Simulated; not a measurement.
# Ir4Er4Si4, a composed functional: a self-consistent calculation at fixed positions

Program: an electronic-structure code (development build), plane waves with its own PAW datasets. The cell is a slab in vacuum. It was generated, and needn't be a real material.

## Input

Lengths are in Å, energies in eV and positions fractional. Keys for the starting density, mixing and convergence are left out.

```yaml
crystal:
  lattice:
    - [6.666865, 0.0, 0.0]
    - [-0.110216, 7.545414, 0.0]
    - [0.0, 0.0, 19.58664208]
  atoms:
    - { symbol: Ir, position: [0.678831, 0.459003, 0.44997605] }
    - { symbol: Ir, position: [0.871094, 0.921571, 0.54126119] }
    - { symbol: Ir, position: [0.142993, 0.092866, 0.43396923] }
    - { symbol: Ir, position: [0.346264, 0.593257, 0.54943452] }
    - { symbol: Er, position: [0.987716, 0.704761, 0.44379694] }
    - { symbol: Er, position: [0.511696, 0.238374, 0.56603077] }
    - { symbol: Er, position: [0.491748, 0.822838, 0.44306543] }
    - { symbol: Er, position: [0.031304, 0.310111, 0.54294053] }
    - { symbol: Si, position: [0.835579, 0.07409, 0.45473375] }
    - { symbol: Si, position: [0.683732, 0.666844, 0.56242698] }
    - { symbol: Si, position: [0.31708, 0.425706, 0.4418136] }
    - { symbol: Si, position: [0.216147, 0.888913, 0.56220938] }
kpoints:
  mp_grid: { grid: [3, 3, 1], shift: [0.5, 0.5, 0.0] }
magnetization:
  spin_polarized: false
scf:
  occupations: { method: fermi_dirac }
  lower_state_search: "off"
hamiltonian:
  pseudopotentials: { kind: paw }
  xc:
    exchange: { pbe: { weight: 1.0, kappa: 1.206, mu: 0.1676 } }
    correlation: { pbe: { weight: 1.0, beta: 0.0813 } }
efield:
  axis: 3
  dipole_correction: true
  amplitude: -0.276
basis:
  ecutwfc: 420
```

## Result

- Free energy: -97976.1051 eV per cell, -8164.6754 eV per atom (its zero depends on the PAW datasets)
- Energy extrapolated to zero smearing: -97974.9411 eV per cell
- Valence electrons: 172
- k-points at the start of the run: 5
- Spin: not polarised

Electrons near each atom are the smooth valence density's integral over a sphere (radii in Å: Ir 1.40, Er 1.40, Si 1.40). The spheres may overlap, only waves up to 11 Å⁻¹ are summed, and the values aren't ionic charges.

| Atom | Electrons |
|---|---|
| Ir 1 | 15.88 |
| Ir 2 | 16.45 |
| Ir 3 | 16.05 |
| Ir 4 | 16.12 |
| Er 5 | 20.16 |
| Er 6 | 19.97 |
| Er 7 | 20.05 |
| Er 8 | 20.10 |
| Si 9 | 4.54 |
| Si 10 | 3.54 |
| Si 11 | 3.37 |
| Si 12 | 3.36 |

Long-wave Fourier components of the smooth valence density, as its integral over the cell times exp(-iG·r), in electrons:

| h k l | d, Å | Re | Im |
|---|---|---|---|
| 0 0 1 | 19.587 | -160 | -2.50 |
| 0 0 2 | 9.793 | 126 | 4.28 |
| 0 1 0 | 7.545 | -3.22 | 4.07 |
| 0 1 1 | 7.041 | 17.0 | -7.02 |
| 0 1 -1 | 7.041 | -10.2 | -1.11 |
| 1 0 0 | 6.666 | 4.21 | -1.99 |
| 0 0 3 | 6.529 | -78.7 | -4.76 |
| 1 0 1 | 6.311 | -3.84 | -3.29 |
| 1 0 -1 | 6.311 | -5.70 | 5.90 |
| 0 1 2 | 5.977 | -29.2 | 9.18 |
| 0 1 -2 | 5.977 | 21.3 | -1.14 |
| 1 0 2 | 5.511 | 4.20 | 7.94 |
| 1 0 -2 | 5.511 | 8.29 | -7.00 |
| 1 -1 0 | 5.032 | 14.4 | -0.02 |

This state isn't known to be the ground state.
